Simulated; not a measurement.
# Ca2Sb2Cu2, PBE: a self-consistent calculation at fixed positions

Program: an electronic-structure code (development build), plane waves with its own PAW datasets. The cell is strained, with displaced atoms. It was generated, and needn't be a real material.

## Input

Lengths are in Å, energies in eV and positions fractional. Keys for the starting density, mixing and convergence are left out.

```yaml
crystal:
  lattice:
    - [4.524041, 0.001809, -0.018753]
    - [-2.260454, 3.861555, 0.023813]
    - [-0.034321, 0.030508, 8.266861]
  atoms:
    - { symbol: Ca, position: [0.00637, 0.987358, 0.00462] }
    - { symbol: Ca, position: [0.021257, 0.994978, 0.506824] }
    - { symbol: Sb, position: [0.343227, 0.678272, 0.742794] }
    - { symbol: Sb, position: [0.64774, 0.32169, 0.278216] }
    - { symbol: Cu, position: [0.369984, 0.667911, 0.250132] }
    - { symbol: Cu, position: [0.661613, 0.32128, 0.739722] }
kpoints:
  mp_grid: { grid: [5, 5, 2], shift: [0.0, 0.0, 0.5] }
magnetization:
  spin_polarized: false
scf:
  occupations: { method: fermi_dirac }
  lower_state_search: "off"
hamiltonian:
  pseudopotentials: { kind: paw }
  xc: pbe
basis:
  ecutwfc: 420
```

## Result

- Free energy: -29856.7886 eV per cell, -4976.1314 eV per atom (its zero depends on the PAW datasets)
- Energy extrapolated to zero smearing: -29856.7711 eV per cell
- Valence electrons: 88
- k-points at the start of the run: 25
- Spin: not polarised

Electrons near each atom are the smooth valence density's integral over a sphere (radii in Å: Ca 1.40, Sb 1.40, Cu 1.40). The spheres may overlap, only waves up to 11 Å⁻¹ are summed, and the values aren't ionic charges.

| Atom | Electrons |
|---|---|
| Ca 1 | 8.34 |
| Ca 2 | 8.46 |
| Sb 3 | 13.28 |
| Sb 4 | 13.29 |
| Cu 5 | 18.54 |
| Cu 6 | 18.53 |

Long-wave Fourier components of the smooth valence density, as the integral over the cell of the density times exp(-iG·r), in electrons:

| h k l | d, Å | Re | Im |
|---|---|---|---|
| 0 0 1 | 8.267 | -4.28 | 0.29 |
| 0 0 2 | 4.133 | -40.1 | -0.24 |
| 1 0 0 | 3.905 | -18.5 | 0.41 |
| 1 -1 0 | 3.902 | -10.5 | -0.42 |
| 0 1 0 | 3.862 | -10.8 | 0.24 |
| 1 -1 -1 | 3.544 | -8.85 | 6.57 |
| 1 0 -1 | 3.536 | 10.0 | -4.23 |
| 1 0 1 | 3.526 | -6.26 | 1.63 |
| 1 -1 1 | 3.514 | 12.1 | -1.90 |
| 0 1 1 | 3.509 | 10.9 | 3.37 |
| 0 1 -1 | 3.489 | -8.18 | 1.41 |
| 1 -1 -2 | 2.853 | 28.7 | -2.65 |
| 1 0 -2 | 2.843 | 38.6 | -0.71 |
| 1 0 2 | 2.834 | 35.6 | -3.03 |

This state isn't known to be the ground state.
